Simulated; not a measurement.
# V8Zr4, a composed functional: a self-consistent calculation at fixed positions

Program: an electronic-structure code (development build), plane waves with its own PAW datasets. The cell is strained, with displaced atoms. It was generated, and needn't be a real material.

## Input

Lengths are in Å, energies in eV and positions fractional. Keys for the starting density, mixing and convergence are left out.

```yaml
crystal:
  lattice:
    - [-3.741587, -0.021795, 3.735342]
    - [3.666632, 0.015993, 3.660387]
    - [0.037788, 7.417123, -0.005801]
  atoms:
    - { symbol: V, position: [0.985938, 0.234188, 0.621177] }
    - { symbol: V, position: [0.485594, 0.756674, 0.11964] }
    - { symbol: V, position: [0.248489, 0.501794, 0.871641] }
    - { symbol: V, position: [0.755607, 0.987274, 0.367774] }
    - { symbol: V, position: [0.245887, 0.998928, 0.376616] }
    - { symbol: V, position: [0.760095, 0.494045, 0.888606] }
    - { symbol: V, position: [0.997321, 0.759287, 0.627006] }
    - { symbol: V, position: [0.510401, 0.238815, 0.120149] }
    - { symbol: Zr, position: [0.996295, 0.006923, 0.005669] }
    - { symbol: Zr, position: [0.489495, 0.499518, 0.504035] }
    - { symbol: Zr, position: [0.987641, 0.505824, 0.2502] }
    - { symbol: Zr, position: [0.496505, 0.00888, 0.74901] }
kpoints:
  mp_grid: { grid: [4, 4, 3], shift: [0.5, 0.0, 0.0] }
magnetization:
  spin_polarized: false
scf:
  occupations: { method: fermi_dirac, width: 0.03 }
hamiltonian:
  pseudopotentials: { kind: paw }
  xc:
    exchange: { pbe: { weight: 1.0, kappa: 1.275, mu: 0.1995 } }
    correlation: { pbe: 1.0 }
basis:
  ecutwfc: 420
```

## Result

- Free energy: -39972.7583 eV per cell, -3331.0632 eV per atom (its zero depends on the PAW datasets)
- Energy extrapolated to zero smearing: -39972.7255 eV per cell
- Valence electrons: 152
- k-points at the start of the run: 24
- Spin: not polarised

Electrons near each atom are the smooth valence density's integral over a sphere (radii in Å: V 1.40, Zr 1.40). The spheres may overlap, only waves up to 11 Å⁻¹ are summed, and the values aren't ionic charges.

| Atom | Electrons |
|---|---|
| V 1 | 12.38 |
| V 2 | 12.39 |
| V 3 | 12.34 |
| V 4 | 12.41 |
| V 5 | 12.37 |
| V 6 | 12.36 |
| V 7 | 12.39 |
| V 8 | 12.40 |
| Zr 9 | 10.11 |
| Zr 10 | 10.06 |
| Zr 11 | 10.10 |
| Zr 12 | 10.09 |

Long-wave Fourier components of the smooth valence density, as its integral over the cell times exp(-iG·r), in electrons:

| h k l | d, Å | Re | Im |
|---|---|---|---|
| 0 0 1 | 7.417 | 1.19 | -0.53 |
| 1 0 0 | 5.287 | 1.52 | 0.99 |
| 0 1 0 | 5.181 | 2.99 | 0.11 |
| 1 0 -1 | 4.322 | -14.1 | -10.5 |
| 1 0 1 | 4.288 | -11.7 | 12.4 |
| 0 1 1 | 4.260 | -11.8 | -13.3 |
| 0 1 -1 | 4.235 | -14.3 | 11.5 |
| 0 0 2 | 3.708 | 2.00 | -1.10 |
| 1 -1 0 | 3.703 | -1.59 | -0.44 |
| 1 1 0 | 3.697 | 2.27 | 0.48 |
| 1 -1 -1 | 3.327 | -3.47 | -0.94 |
| 1 1 -1 | 3.311 | -0.09 | -1.83 |
| 1 1 1 | 3.307 | -2.44 | 0.29 |
| 1 -1 1 | 3.300 | -4.37 | 0.09 |

This state isn't known to be the ground state.
